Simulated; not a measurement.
# Mn2Sn4, a composed functional: a self-consistent calculation at fixed positions

Program: an electronic-structure code (development build), plane waves with its own PAW datasets. The cell matches entry 1524517 of the Crystallography Open Database, at 1.024 times its volume per atom.

## Input

Lengths are in Å, energies in eV and positions fractional. Keys for the starting density, mixing and convergence are left out.

```yaml
crystal:
  lattice:
    - [-3.3558101, 3.3558101, 2.74502142]
    - [3.3558101, -3.3558101, 2.74502142]
    - [3.3558101, 3.3558101, -2.74502142]
  atoms:
    - { symbol: Mn, position: [0.25, 0.25, 0.0] }
    - { symbol: Mn, position: [0.75, 0.75, 0.0] }
    - { symbol: Sn, position: [0.6623, 0.1623, 0.8246] }
    - { symbol: Sn, position: [0.1623, 0.3377, 0.5] }
    - { symbol: Sn, position: [0.3377, 0.8377, 0.1754] }
    - { symbol: Sn, position: [0.8377, 0.6623, 0.5] }
kpoints:
  mp_grid: { grid: [4, 4, 4], shift: [0.5, 0.5, 0.5] }
magnetization:
  spin_polarized: false
scf:
  occupations: { method: fermi_dirac, width: 0.0391 }
  lower_state_search: "off"
hamiltonian:
  pseudopotentials: { kind: paw }
  xc: { exchange: pbe, correlation: lyp }
basis:
  ecutwfc: 420
```

## Result

- Free energy: -31878.7333 eV per cell, -5313.1222 eV per atom (its zero depends on the PAW datasets)
- Energy extrapolated to zero smearing: -31878.7101 eV per cell
- Valence electrons: 86
- k-points at the start of the run: 11
- Spin: not polarised

Electrons near each atom are the smooth valence density's integral over a sphere (radii in Å: Mn 1.40, Sn 1.40). The spheres may overlap, only waves up to 11 Å⁻¹ are summed, and the values aren't ionic charges.

| Atom | Electrons |
|---|---|
| Mn 1 | 14.43 |
| Mn 2 | 14.43 |
| Sn 3 | 12.27 |
| Sn 4 | 12.27 |
| Sn 5 | 12.27 |
| Sn 6 | 12.27 |

Long-wave Fourier components of the smooth valence density, as its integral over the cell times exp(-iG·r), in electrons:

| h k l | d, Å | Re | Im |
|---|---|---|---|
| 0 0 1 | 4.746 | 13.6 | 0.00 |
| 1 -1 0 | 4.746 | 13.6 | 0.00 |
| 1 -1 1 | 3.356 | 6.20 | 0.00 |
| 1 -1 -1 | 3.356 | 6.20 | 0.00 |
| 1 1 -1 | 2.745 | 10.4 | 0.00 |
| 0 1 1 | 2.634 | 21.9 | 0.00 |
| 0 1 -2 | 2.634 | -21.9 | 0.00 |
| 1 0 1 | 2.634 | -21.9 | 0.00 |
| 1 0 -2 | 2.634 | 21.9 | 0.00 |
| 1 -2 0 | 2.634 | -21.9 | 0.00 |
| 1 -2 1 | 2.634 | 21.9 | 0.00 |
| 2 -1 0 | 2.634 | 21.9 | 0.00 |
| 2 -1 -1 | 2.634 | -21.9 | 0.00 |
| 0 2 -1 | 2.376 | -24.7 | 0.00 |

This state isn't known to be the ground state.
